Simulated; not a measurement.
# Ge8Ag8Ba3Sr, r2SCAN: a self-consistent calculation at fixed positions

Program: an electronic-structure code (development build), plane waves with its own PAW datasets. The cell is a crystal's, with a point defect. It was generated, and needn't be a real material.

## Input

Lengths are in Å, energies in eV and positions fractional. Keys for the starting density, mixing and convergence are left out.

```yaml
crystal:
  lattice:
    - [-2.454682, 2.39161, 5.596973]
    - [7.1353, 2.398902, 5.495846]
    - [2.461974, 6.692235, -5.387087]
  atoms:
    - { symbol: Ge, position: [0.883621, 0.205584, 0.324101] }
    - { symbol: Ge, position: [0.366057, 0.669768, 0.298036] }
    - { symbol: Ge, position: [0.376186, 0.178652, 0.814536] }
    - { symbol: Ge, position: [0.869554, 0.687131, 0.812826] }
    - { symbol: Ge, position: [0.126743, 0.301698, 0.213497] }
    - { symbol: Ge, position: [0.644839, 0.798684, 0.194187] }
    - { symbol: Ge, position: [0.658199, 0.329357, 0.690012] }
    - { symbol: Ge, position: [0.065656, 0.800988, 0.68379] }
    - { symbol: Ag, position: [0.974176, 0.121367, 0.60097] }
    - { symbol: Ag, position: [0.469861, 0.659718, 0.606561] }
    - { symbol: Ag, position: [0.533707, 0.109721, 0.140123] }
    - { symbol: Ag, position: [0.998614, 0.624664, 0.115244] }
    - { symbol: Ag, position: [0.03086, 0.374177, 0.896513] }
    - { symbol: Ag, position: [0.486629, 0.913075, 0.882615] }
    - { symbol: Ag, position: [0.509238, 0.383102, 0.390059] }
    - { symbol: Ag, position: [0.953248, 0.888984, 0.357133] }
    - { symbol: Ba, position: [0.999395, 0.991627, 0.00667] }
    - { symbol: Ba, position: [0.524959, 0.510224, 0.999322] }
    - { symbol: Ba, position: [0.482301, 0.999251, 0.496581] }
    - { symbol: Sr, position: [0.977705, 0.469534, 0.49373] }
kpoints:
  mp_grid: { grid: [3, 2, 2], shift: [0.0, 0.5, 0.5] }
magnetization:
  spin_polarized: false
scf:
  occupations: { method: methfessel_paxton, width: 0.0148 }
  lower_state_search: "off"
hamiltonian:
  pseudopotentials: { kind: paw }
  xc: r2scan
basis:
  ecutwfc: 500
```

## Result

- Free energy: -116707.8944 eV per cell, -5835.3947 eV per atom (its zero depends on the PAW datasets)
- Energy extrapolated to zero smearing: -116707.8942 eV per cell
- Valence electrons: 304
- k-points at the start of the run: 6
- Spin: not polarised

Electrons near each atom are the smooth valence density's integral over a sphere (radii in Å: Ge 1.40, Ag 1.40, Ba 1.40, Sr 1.40). The spheres may overlap, only waves up to 11 Å⁻¹ are summed, and the values aren't ionic charges.

| Atom | Electrons |
|---|---|
| Ge 1 | 13.10 |
| Ge 2 | 12.91 |
| Ge 3 | 12.95 |
| Ge 4 | 12.97 |
| Ge 5 | 12.90 |
| Ge 6 | 12.95 |
| Ge 7 | 12.84 |
| Ge 8 | 12.88 |
| Ag 9 | 18.16 |
| Ag 10 | 18.05 |
| Ag 11 | 18.08 |
| Ag 12 | 18.18 |
| Ag 13 | 18.10 |
| Ag 14 | 18.17 |
| Ag 15 | 18.19 |
| Ag 16 | 18.12 |
| Ba 17 | 7.38 |
| Ba 18 | 7.37 |
| Ba 19 | 7.39 |
| Sr 20 | 8.00 |

Long-wave Fourier components of the smooth valence density, as its integral over the cell times exp(-iG·r), in electrons:

| h k l | d, Å | Re | Im |
|---|---|---|---|
| 0 1 0 | 8.726 | 3.00 | -0.42 |
| 0 0 1 | 8.263 | -3.64 | -8.31 |
| 0 1 1 | 6.599 | -0.09 | 5.78 |
| 1 0 -1 | 5.895 | -3.99 | -4.93 |
| 1 1 0 | 5.844 | -5.38 | 3.59 |
| 1 0 0 | 5.775 | 6.37 | 11.6 |
| 0 1 -1 | 5.539 | 2.63 | 2.84 |
| 1 1 -1 | 5.514 | -102 | 8.15 |
| 1 -1 -1 | 4.431 | -52.2 | -2.33 |
| 0 2 0 | 4.363 | -34.0 | -0.83 |
| 1 2 0 | 4.270 | -18.0 | 5.10 |
| 1 1 1 | 4.266 | -49.7 | 1.82 |
| 1 0 -2 | 4.194 | -5.65 | -0.16 |
| 1 -1 0 | 4.190 | -2.86 | 8.14 |

This state isn't known to be the ground state.
